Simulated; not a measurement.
# CoSe, a composed functional: a self-consistent calculation at fixed positions

Program: an electronic-structure code (development build), plane waves with its own PAW datasets. The cell is a known structure type with other elements put in, at an estimated volume. It was generated, and needn't be a real material.

## Input

Lengths are in Å, energies in eV and positions fractional. Keys for the starting density, mixing and convergence are left out.

```yaml
crystal:
  lattice:
    - [0.0, 2.657409, 2.657409]
    - [2.657409, 0.0, 2.657409]
    - [2.657409, 2.657409, 0.0]
  atoms:
    - { symbol: Co, position: [0.0, 0.0, 0.0], spin: 3.0 }
    - { symbol: Se, position: [0.5, 0.5, 0.5] }
kpoints:
  mp_grid: { grid: [4, 4, 4], shift: [0, 0, 0] }
magnetization:
  spin_polarized: true
scf:
  occupations: { method: fermi_dirac, width: 0.1204 }
hamiltonian:
  pseudopotentials: { kind: paw }
  xc:
    exchange: pbe
    correlation: pbe
    exx: [{ coeff: 0.182, omega: 0.595 }, { coeff: 0.069 }]
basis:
  ecutwfc: 420
```

## Result

The hybrid ran on the mesh above. Its free energy and density were then corrected to a 6×6×6 mesh, by adding the change that a PBE run showed between the two meshes.

- Free energy: -10595.0785 eV per cell, -5297.5392 eV per atom (its zero depends on the PAW datasets)
- Valence electrons: 33
- Spin: collinear
- Total spin moment of the cell: about 3.1 μB

Electrons near each atom are the smooth valence density's integral over a sphere (radii in Å: Co 1.39, Se 1.40). The spheres may overlap, only waves up to 11 Å⁻¹ are summed, and the values aren't ionic charges. The spin moments are the program's own, from other spheres that don't overlap.

| Atom | Electrons | Spin moment, μB |
|---|---|---|
| Co 1 | 16.04 | 2.60 |
| Se 2 | 15.21 | 0.22 |

Long-wave Fourier components of the smooth valence density, as the integral over the cell of the density times exp(-iG·r), in electrons:

| h k l | d, Å | Re | Im |
|---|---|---|---|
| 0 0 1 | 3.068 | 1.49 | 0.00 |
| 0 1 0 | 3.068 | 1.49 | 0.00 |
| 1 0 0 | 3.068 | 1.51 | 0.00 |
| 1 1 1 | 3.068 | 1.49 | 0.00 |
| 0 1 1 | 2.657 | 21.6 | 0.00 |
| 1 0 1 | 2.657 | 21.6 | 0.00 |
| 1 1 0 | 2.657 | 21.6 | 0.00 |
| 1 2 1 | 1.879 | 16.3 | 0.00 |
| 2 1 1 | 1.879 | 16.4 | 0.00 |
| 0 1 -1 | 1.879 | 16.3 | 0.00 |
| 1 0 -1 | 1.879 | 16.4 | 0.00 |
| 1 1 2 | 1.879 | 16.3 | 0.00 |
| 1 -1 0 | 1.879 | 16.4 | 0.00 |
| 1 1 -1 | 1.603 | 1.71 | 0.00 |

This state isn't known to be the ground state. The atoms' spin moments are those before the correction to the finer mesh.
